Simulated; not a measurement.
# CdBiS2, r2SCAN: a self-consistent calculation at fixed positions

Program: an electronic-structure code (development build), plane waves with its own PAW datasets. The cell is a known structure type with other elements put in, then strained and with its atoms displaced. It was generated, and needn't be a real material.

## Input

Lengths are in Å, energies in eV and positions fractional. Keys for the starting density, mixing and convergence are left out.

```yaml
crystal:
  lattice:
    - [1.765885, 3.158204, 0.045679]
    - [-1.83257, 3.196705, 0.047995]
    - [-0.004327, 0.101044, 7.10738]
  atoms:
    - { symbol: Cd, position: [0.983475, 0.006812, 0.994789] }
    - { symbol: Bi, position: [0.012223, 0.00688, 0.488747] }
    - { symbol: S, position: [0.328346, 0.335793, 0.251955] }
    - { symbol: S, position: [0.659091, 0.649355, 0.753667] }
kpoints:
  mp_grid: { grid: [6, 6, 3], shift: [0.0, 0.5, 0.0] }
magnetization:
  spin_polarized: false
scf:
  occupations: { method: fermi_dirac }
  lower_state_search: "off"
hamiltonian:
  pseudopotentials: { kind: paw }
  xc: r2scan
basis:
  ecutwfc: 500
```

## Result

- Free energy: -22491.4949 eV per cell, -5622.8737 eV per atom (its zero depends on the PAW datasets)
- Energy extrapolated to zero smearing: -22491.4776 eV per cell
- Valence electrons: 47
- k-points at the start of the run: 54
- Spin: not polarised

Electrons near each atom are the smooth valence density's integral over a sphere (radii in Å: Cd 1.40, Bi 1.40, S 1.32). The spheres may overlap, only waves up to 11 Å⁻¹ are summed, and the values aren't ionic charges.

| Atom | Electrons |
|---|---|
| Cd 1 | 18.70 |
| Bi 2 | 12.81 |
| S 3 | 5.43 |
| S 4 | 5.39 |

Long-wave Fourier components of the smooth valence density, as its integral over the cell times exp(-iG·r), in electrons:

| h k l | d, Å | Re | Im |
|---|---|---|---|
| 0 0 1 | 7.105 | 5.44 | -0.29 |
| 0 0 2 | 3.553 | 17.1 | 2.50 |
| 1 1 0 | 3.176 | 19.6 | -0.35 |
| 0 1 0 | 3.159 | 19.0 | -1.09 |
| 1 0 0 | 3.103 | 18.9 | 0.70 |
| 1 1 1 | 2.931 | 10.1 | 1.92 |
| 0 1 1 | 2.903 | 1.42 | -0.47 |
| 0 1 -1 | 2.871 | 9.63 | 0.13 |
| 1 1 -1 | 2.869 | 1.32 | 1.30 |
| 1 0 1 | 2.857 | 1.27 | 1.72 |
| 1 0 -1 | 2.829 | 9.67 | 2.23 |
| 1 1 2 | 2.402 | 18.6 | 1.61 |
| 0 1 2 | 2.379 | 18.8 | 0.85 |
| 0 0 3 | 2.368 | 5.34 | -0.17 |

This state isn't known to be the ground state.
